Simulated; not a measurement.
# NbF6Hf, PBE with spin-orbit coupling: a self-consistent calculation at fixed positions

Program: an electronic-structure code (development build), plane waves with its own PAW datasets. The cell is a known structure type with other elements put in, at an estimated volume. It was generated, and needn't be a real material.

## Input

Lengths are in Å, energies in eV and positions fractional. Keys for the starting density, mixing and convergence are left out.

```yaml
crystal:
  lattice:
    - [0.0, 4.158666, 4.158666]
    - [4.158666, 0.0, 4.158666]
    - [4.158666, 4.158666, 0.0]
  atoms:
    - { symbol: Nb, position: [0.5, 0.5, 0.5], spin: 1, spin_axis: [-0.38743, 0.27315, 0.8805] }
    - { symbol: F, position: [0.24318, 0.24318, 0.75682] }
    - { symbol: F, position: [0.75682, 0.75682, 0.24318] }
    - { symbol: F, position: [0.75682, 0.24318, 0.24318] }
    - { symbol: F, position: [0.24318, 0.75682, 0.75682] }
    - { symbol: F, position: [0.24318, 0.75682, 0.24318] }
    - { symbol: F, position: [0.75682, 0.24318, 0.75682] }
    - { symbol: Hf, position: [0.0, 0.0, 0.0] }
kpoints:
  mp_grid: { grid: [4, 4, 4], shift: [0.0, 0.0, 0.0] }
magnetization:
  noncollinear: true
  spin_orbit: true
scf:
  occupations: { method: fermi_dirac, width: 0.0521 }
hamiltonian:
  pseudopotentials: { kind: paw_fr }
  xc: pbe
basis:
  ecutwfc: 420
```

## Result

- Free energy: -25151.2130 eV per cell, -3143.9016 eV per atom (its zero depends on the PAW datasets)
- Energy extrapolated to zero smearing: -25151.2128 eV per cell
- Valence electrons: 81
- k-points at the start of the run: 36
- Spin: spinor wavefunctions
- Total spin moment of the cell: about (-1.2, 0.8, 2.6) μB

Electrons near each atom are the smooth valence density's integral over a sphere (radii in Å: Nb 1.40, F 0.96, Hf 1.40). The spheres may overlap, only waves up to 11 Å⁻¹ are summed, and the values aren't ionic charges. The spin moments are the program's own, under a smooth weight round each atom that overlaps its neighbours', so an atom can show some of a neighbour's spin and they needn't add up to the total.

| Atom | Electrons | Spin moment (x, y, z), μB |
|---|---|---|
| Nb 1 | 11.45 | -0.67, 0.47, 1.52 |
| F 2 | 6.76 | -0.05, 0.04, 0.12 |
| F 3 | 6.76 | -0.05, 0.04, 0.12 |
| F 4 | 6.76 | -0.05, 0.04, 0.12 |
| F 5 | 6.76 | -0.05, 0.04, 0.12 |
| F 6 | 6.76 | -0.05, 0.04, 0.12 |
| F 7 | 6.76 | -0.05, 0.04, 0.12 |
| Hf 8 | 24.41 | -0.06, 0.04, 0.13 |

Long-wave Fourier components of the smooth valence density, as its integral over the cell times exp(-iG·r), in electrons:

| h k l | d, Å | Re | Im |
|---|---|---|---|
| 0 0 1 | 4.802 | 13.4 | 0.00 |
| 0 1 0 | 4.802 | 13.4 | 0.00 |
| 1 0 0 | 4.802 | 13.4 | 0.00 |
| 1 1 1 | 4.802 | 13.4 | 0.00 |
| 0 1 1 | 4.159 | 41.7 | 0.00 |
| 1 0 1 | 4.159 | 41.7 | 0.00 |
| 1 1 0 | 4.159 | 41.7 | 0.00 |
| 0 1 -1 | 2.941 | 13.0 | 0.00 |
| 1 0 -1 | 2.941 | 13.0 | 0.00 |
| 1 1 2 | 2.941 | 13.0 | 0.00 |
| 1 2 1 | 2.941 | 13.0 | 0.00 |
| 1 -1 0 | 2.941 | 13.0 | 0.00 |
| 2 1 1 | 2.941 | 13.0 | 0.00 |
| 0 1 2 | 2.508 | 9.28 | 0.00 |

This state isn't known to be the ground state.
